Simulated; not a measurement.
# Bi2O2Co2, PBE +U: a self-consistent calculation at fixed positions

Program: an electronic-structure code (development build), plane waves with its own PAW datasets. The cell is a known structure type with other elements put in, then strained and with its atoms displaced. It was generated, and needn't be a real material.

## Input

Lengths are in Å, energies in eV and positions fractional. Keys for the starting density, mixing and convergence are left out.

```yaml
crystal:
  lattice:
    - [3.544424, -0.00644, 0.012866]
    - [-0.00644, 3.435597, -0.005631]
    - [0.026617, -0.01165, 7.420528]
  atoms:
    - { symbol: Bi, position: [0.973402, 0.458324, 0.165517] }
    - { symbol: Bi, position: [0.453297, 0.001364, 0.847445] }
    - { symbol: O, position: [0.026078, 0.021939, 0.995472] }
    - { symbol: O, position: [0.493023, 0.550961, 0.012943] }
    - { symbol: Co, position: [0.030397, 0.515782, 0.653636] }
    - { symbol: Co, position: [0.483813, 0.037741, 0.356833] }
kpoints:
  mp_grid: { grid: [5, 5, 3], shift: [0.5, 0.5, 0.0] }
magnetization:
  spin_polarized: true
scf:
  occupations: { method: fermi_dirac }
hamiltonian:
  pseudopotentials: { kind: paw }
  xc: pbe
  hubbard:
    projectors: all-electron-ortho-atomic
    sites: [{ species: Co, l: d, u_eff: 3.35 }]
basis:
  ecutwfc: 420
```

## Result

- Free energy: -36167.2528 eV per cell, -6027.8755 eV per atom (its zero depends on the PAW datasets)
- Energy extrapolated to zero smearing: -36167.2286 eV per cell
- Valence electrons: 76
- k-points at the start of the run: 38
- Spin: collinear
- Total spin moment of the cell: about 3.9 μB

Electrons near each atom are the smooth valence density's integral over a sphere (radii in Å: Bi 1.40, O 0.95, Co 1.39). The spheres may overlap, only waves up to 11 Å⁻¹ are summed, and the values aren't ionic charges. The spin moments are the program's own, from other spheres that don't overlap.

| Atom | Electrons | Spin moment, μB |
|---|---|---|
| Bi 1 | 13.29 | 0.00 |
| Bi 2 | 13.53 | 0.00 |
| O 3 | 6.02 | 0.00 |
| O 4 | 5.93 | 0.01 |
| Co 5 | 16.20 | 1.92 |
| Co 6 | 16.21 | 1.92 |

Long-wave Fourier components of the smooth valence density, as its integral over the cell times exp(-iG·r), in electrons:

| h k l | d, Å | Re | Im |
|---|---|---|---|
| 0 0 1 | 7.420 | 6.49 | -0.25 |
| 0 0 2 | 3.710 | -6.28 | 0.66 |
| 1 0 0 | 3.544 | 0.03 | -6.08 |
| 0 1 0 | 3.436 | 0.21 | -3.36 |
| 1 0 1 | 3.207 | 4.50 | 7.91 |
| 1 0 -1 | 3.189 | -3.89 | -6.75 |
| 0 1 -1 | 3.121 | 5.46 | 7.07 |
| 0 1 1 | 3.114 | -4.62 | -5.37 |
| 1 0 2 | 2.572 | -0.61 | -32.1 |
| 1 0 -2 | 2.554 | -4.11 | 32.6 |
| 0 1 -2 | 2.525 | -0.04 | -31.9 |
| 0 1 2 | 2.517 | 5.11 | 35.3 |
| 0 0 3 | 2.474 | 16.6 | -1.20 |
| 1 -1 0 | 2.471 | -26.4 | -2.68 |

This state isn't known to be the ground state.
